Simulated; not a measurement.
# NiS2NaO8, r2SCAN: a self-consistent calculation at fixed positions

Program: an electronic-structure code (development build), plane waves with its own PAW datasets. The cell is a known structure type with other elements put in, at an estimated volume. It was generated, and needn't be a real material.

## Input

Lengths are in Å, energies in eV and positions fractional. Keys for the starting density, mixing and convergence are left out.

```yaml
crystal:
  lattice:
    - [4.03336161, 2.59503128, 0.0]
    - [4.03336161, -2.59503128, 0.0]
    - [0.23418642, 0.0, -7.17274593]
  atoms:
    - { symbol: Ni, position: [0.0, 0.0, 0.0] }
    - { symbol: S, position: [0.3619, 0.3619, 0.7784] }
    - { symbol: S, position: [0.6381, 0.6381, 0.2216] }
    - { symbol: Na, position: [0.0, 0.0, 0.5] }
    - { symbol: O, position: [0.2401, 0.2401, 0.9378] }
    - { symbol: O, position: [0.7599, 0.7599, 0.0622] }
    - { symbol: O, position: [0.2886, 0.2886, 0.5979] }
    - { symbol: O, position: [0.7114, 0.7114, 0.4021] }
    - { symbol: O, position: [0.7028, 0.236, 0.7974] }
    - { symbol: O, position: [0.764, 0.2972, 0.2026] }
    - { symbol: O, position: [0.2972, 0.764, 0.2026] }
    - { symbol: O, position: [0.236, 0.7028, 0.7974] }
kpoints:
  mp_grid: { grid: [4, 4, 3], shift: [0.0, 0.0, 0.0] }
magnetization:
  spin_polarized: false
scf:
  occupations: { method: fermi_dirac }
  lower_state_search: "off"
hamiltonian:
  pseudopotentials: { kind: paw }
  xc: r2scan
basis:
  ecutwfc: 500
```

## Result

- Free energy: -13690.2467 eV per cell, -1140.8539 eV per atom (its zero depends on the PAW datasets)
- Energy extrapolated to zero smearing: -13690.1708 eV per cell
- Valence electrons: 87
- k-points at the start of the run: 17
- Spin: not polarised

Electrons near each atom are the smooth valence density's integral over a sphere (radii in Å: Ni 1.38, S 1.32, Na 1.40, O 0.95). The spheres may overlap, only waves up to 11 Å⁻¹ are summed, and the values aren't ionic charges.

| Atom | Electrons |
|---|---|
| Ni 1 | 17.70 |
| S 2 | 10.09 |
| S 3 | 10.09 |
| Na 4 | 8.20 |
| O 5 | 5.96 |
| O 6 | 5.96 |
| O 7 | 5.97 |
| O 8 | 5.97 |
| O 9 | 5.93 |
| O 10 | 5.93 |
| O 11 | 5.93 |
| O 12 | 5.93 |

Long-wave Fourier components of the smooth valence density, as its integral over the cell times exp(-iG·r), in electrons:

| h k l | d, Å | Re | Im |
|---|---|---|---|
| 0 0 1 | 7.173 | 18.2 | 0.00 |
| 0 1 0 | 4.364 | 14.1 | 0.00 |
| 1 0 0 | 4.364 | 14.1 | 0.00 |
| 1 1 0 | 4.031 | 20.7 | 0.00 |
| 0 1 1 | 3.758 | 23.0 | 0.00 |
| 1 0 1 | 3.758 | 23.0 | 0.00 |
| 0 1 -1 | 3.699 | -5.65 | 0.00 |
| 1 0 -1 | 3.699 | -5.65 | 0.00 |
| 0 0 2 | 3.586 | 10.0 | 0.00 |
| 1 1 1 | 3.564 | -4.19 | 0.00 |
| 1 1 -1 | 3.466 | 24.7 | 0.00 |
| 1 0 2 | 2.795 | 22.1 | 0.00 |
| 0 1 2 | 2.795 | 22.1 | 0.00 |
| 0 1 -2 | 2.747 | 23.3 | 0.00 |

This state isn't known to be the ground state.
